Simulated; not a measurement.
# Ge4Zr2, PBE: a self-consistent calculation at fixed positions

Program: an electronic-structure code (development build), plane waves with its own PAW datasets. The cell matches entry 2310672 of the Crystallography Open Database, at 1.022 times its volume per atom.

## Input

Lengths are in Å, energies in eV and positions fractional. Keys for the starting density, mixing and convergence are left out.

```yaml
crystal:
  lattice:
    - [3.817519, 0.0, 0.0]
    - [1.90876, -7.54326, 0.0]
    - [0.0, 0.0, -3.788605]
  atoms:
    - { symbol: Ge, position: [0.75, 0.5, 0.75] }
    - { symbol: Ge, position: [0.25, 0.5, 0.25] }
    - { symbol: Zr, position: [0.106, 0.788, 0.75] }
    - { symbol: Zr, position: [0.894, 0.212, 0.25] }
    - { symbol: Ge, position: [0.441, 0.118, 0.75] }
    - { symbol: Ge, position: [0.559, 0.882, 0.25] }
kpoints:
  mp_grid: { grid: [5, 3, 5], shift: [0.0, 0.0, 0.0] }
magnetization:
  spin_polarized: false
scf:
  occupations: { method: fermi_dirac }
  lower_state_search: "off"
hamiltonian:
  pseudopotentials: { kind: paw }
  xc: pbe
basis:
  ecutwfc: 420
```

## Result

- Free energy: -25551.2886 eV per cell, -4258.5481 eV per atom (its zero depends on the PAW datasets)
- Energy extrapolated to zero smearing: -25551.2598 eV per cell
- Valence electrons: 80
- k-points at the start of the run: 24
- Spin: not polarised

Electrons near each atom are the smooth valence density's integral over a sphere (radii in Å: Ge 1.40, Zr 1.40). The spheres may overlap, only waves up to 11 Å⁻¹ are summed, and the values aren't ionic charges.

| Atom | Electrons |
|---|---|
| Ge 1 | 13.05 |
| Ge 2 | 13.05 |
| Zr 3 | 10.12 |
| Zr 4 | 10.12 |
| Ge 5 | 13.15 |
| Ge 6 | 13.15 |

Long-wave Fourier components of the smooth valence density, as its integral over the cell times exp(-iG·r), in electrons:

| h k l | d, Å | Re | Im |
|---|---|---|---|
| 0 1 0 | 7.543 | -1.88 | 0.00 |
| 0 2 0 | 3.772 | 10.3 | 0.00 |
| 1 1 0 | 3.701 | -8.51 | 0.00 |
| 1 0 0 | 3.701 | -8.52 | 0.00 |
| 0 1 1 | 3.386 | 0.89 | 0.00 |
| 0 1 -1 | 3.386 | -0.89 | 0.00 |
| 1 2 0 | 3.041 | -13.6 | 0.00 |
| 1 -1 0 | 3.041 | -13.6 | 0.00 |
| 0 2 1 | 2.673 | 13.4 | 0.00 |
| 0 2 -1 | 2.673 | -13.4 | 0.00 |
| 1 0 1 | 2.647 | -5.25 | 0.00 |
| 1 0 -1 | 2.647 | 5.25 | 0.00 |
| 1 1 1 | 2.647 | 5.25 | 0.00 |
| 1 1 -1 | 2.647 | -5.25 | 0.00 |

This state isn't known to be the ground state.
